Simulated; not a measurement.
# Li3GeBi2, PBE0: a self-consistent calculation at fixed positions

Program: an electronic-structure code (development build), plane waves with its own PAW datasets. The cell is a known structure type with other elements put in, then strained and with its atoms displaced. It was generated, and needn't be a real material.

## Input

Lengths are in Å, energies in eV and positions fractional. Keys for the starting density, mixing and convergence are left out.

```yaml
crystal:
  lattice:
    - [2.29986, 3.810186, -0.034612]
    - [-2.248638, 3.780613, -0.031275]
    - [-0.005294, -0.060361, 6.93922]
  atoms:
    - { symbol: Li, position: [0.331934, 0.287472, 0.658799] }
    - { symbol: Li, position: [0.667651, 0.732062, 0.292326] }
    - { symbol: Li, position: [0.985578, 0.958663, 0.483866] }
    - { symbol: Ge, position: [0.02485, 0.96961, 0.972637] }
    - { symbol: Bi, position: [0.377954, 0.315373, 0.237933] }
    - { symbol: Bi, position: [0.668845, 0.649459, 0.76423] }
kpoints:
  mp_grid: { grid: [3, 3, 2], shift: [0, 0, 0] }
magnetization:
  spin_polarized: false
scf:
  occupations: { method: gaussian, width: 0.0982 }
hamiltonian:
  pseudopotentials: { kind: paw }
  xc: pbe0
basis:
  ecutwfc: 420
```

## Result

The hybrid ran on the mesh above. Its free energy and density were then corrected to a 5×5×3 mesh, by adding the change that a PBE run showed between the two meshes.

- Free energy: -29704.9943 eV per cell, -4950.8324 eV per atom (its zero depends on the PAW datasets)
- Valence electrons: 53
- k-points at the start of the run: 10
- Spin: not polarised

Electrons near each atom are the smooth valence density's integral over a sphere (radii in Å: Li 1.40, Ge 1.40, Bi 1.40). The spheres may overlap, only waves up to 11 Å⁻¹ are summed, and the values aren't ionic charges.

| Atom | Electrons |
|---|---|
| Li 1 | 2.88 |
| Li 2 | 3.08 |
| Li 3 | 2.61 |
| Ge 4 | 12.60 |
| Bi 5 | 13.00 |
| Bi 6 | 12.96 |

Long-wave Fourier components of the smooth valence density, as its integral over the cell times exp(-iG·r), in electrons:

| h k l | d, Å | Re | Im |
|---|---|---|---|
| 0 0 1 | 6.938 | 10.0 | 1.52 |
| 1 0 0 | 3.924 | -1.38 | 0.27 |
| 0 1 0 | 3.879 | 2.15 | 1.54 |
| 1 1 0 | 3.795 | 1.99 | 1.60 |
| 0 0 2 | 3.469 | -8.95 | 3.35 |
| 1 0 -1 | 3.431 | 18.7 | -4.84 |
| 1 0 1 | 3.401 | -2.63 | 2.70 |
| 0 1 -1 | 3.397 | 19.8 | 2.32 |
| 0 1 1 | 3.374 | -4.48 | 1.59 |
| 1 1 -1 | 3.354 | -5.15 | -2.13 |
| 1 1 1 | 3.305 | 22.7 | 0.46 |
| 1 0 -2 | 2.612 | 22.3 | -6.75 |
| 0 1 -2 | 2.596 | 21.3 | -1.29 |
| 1 0 2 | 2.586 | 15.3 | 0.79 |

This state isn't known to be the ground state.
